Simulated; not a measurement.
# Er2As4Cu2, BLYP: a self-consistent calculation at fixed positions

Program: an electronic-structure code (development build), plane waves with its own PAW datasets. The cell is a slab in vacuum. It was generated, and needn't be a real material.

## Input

Lengths are in Å, energies in eV and positions fractional. Keys for the starting density, mixing and convergence are left out.

```yaml
crystal:
  lattice:
    - [3.973732, 0.0, 0.0]
    - [0.24888, 10.500046, 0.0]
    - [0.0, 0.0, 19.79384759]
  atoms:
    - { symbol: Er, position: [0.254112, 0.257863, 0.43281948], spin: 3.0 }
    - { symbol: Er, position: [0.747774, 0.775958, 0.42942636], spin: -3.0 }
    - { symbol: As, position: [0.24135, 0.110926, 0.57057364], spin: 0.0 }
    - { symbol: As, position: [0.741284, 0.055084, 0.47637778], spin: 0.0 }
    - { symbol: As, position: [0.735626, 0.404412, 0.50540575], spin: 0.0 }
    - { symbol: As, position: [0.22469, 0.753063, 0.53559881], spin: 0.0 }
    - { symbol: Cu, position: [0.247847, 0.546629, 0.47381003], spin: 1.0 }
    - { symbol: Cu, position: [0.733629, 0.610423, 0.56898419], spin: -1.0 }
kpoints:
  mp_grid: { grid: [5, 2, 1], shift: [0.5, 0.5, 0.0] }
magnetization:
  spin_polarized: true
scf:
  occupations: { method: fermi_dirac }
hamiltonian:
  pseudopotentials: { kind: paw }
  xc: blyp
efield:
  axis: 3
  dipole_correction: true
basis:
  ecutwfc: 420
```

## Result

- Free energy: -56955.7247 eV per cell, -7119.4656 eV per atom (its zero depends on the PAW datasets)
- Energy extrapolated to zero smearing: -56955.5136 eV per cell
- Valence electrons: 142
- k-points at the start of the run: 5
- Spin: collinear
- Total spin moment of the cell: about 0.1 μB

Electrons near each atom are the smooth valence density's integral over a sphere (radii in Å: Er 1.40, As 1.40, Cu 1.40). The spheres may overlap, only waves up to 11 Å⁻¹ are summed, and the values aren't ionic charges. The spin moments are the program's own, from other spheres that don't overlap.

| Atom | Electrons | Spin moment, μB |
|---|---|---|
| Er 1 | 19.92 | 2.46 |
| Er 2 | 19.90 | -2.39 |
| As 3 | 13.63 | 0.00 |
| As 4 | 13.91 | -0.01 |
| As 5 | 14.05 | 0.00 |
| As 6 | 14.04 | -0.01 |
| Cu 7 | 18.45 | 0.00 |
| Cu 8 | 18.28 | 0.00 |

Long-wave Fourier components of the smooth valence density, as the integral over the cell of the density times exp(-iG·r), in electrons:

| h k l | d, Å | Re | Im |
|---|---|---|---|
| 0 0 1 | 19.794 | -133 | -5.28 |
| 0 1 0 | 10.500 | -16.6 | 9.07 |
| 0 0 2 | 9.897 | 107 | 9.46 |
| 0 1 1 | 9.276 | 13.0 | -9.94 |
| 0 1 -1 | 9.276 | 19.9 | -6.63 |
| 0 1 2 | 7.202 | -9.23 | 9.04 |
| 0 1 -2 | 7.202 | -22.7 | 3.16 |
| 0 0 3 | 6.598 | -71.3 | -12.0 |
| 0 1 3 | 5.587 | 5.40 | -6.56 |
| 0 1 -3 | 5.587 | 24.4 | 0.53 |
| 0 2 0 | 5.250 | -14.5 | -26.9 |
| 0 2 1 | 5.075 | 23.9 | 35.1 |
| 0 2 -1 | 5.075 | -0.70 | 13.9 |
| 0 0 4 | 4.949 | 33.9 | 13.1 |

This state isn't known to be the ground state. An open f shell has many self-consistent states, and a run often ends in a higher one.
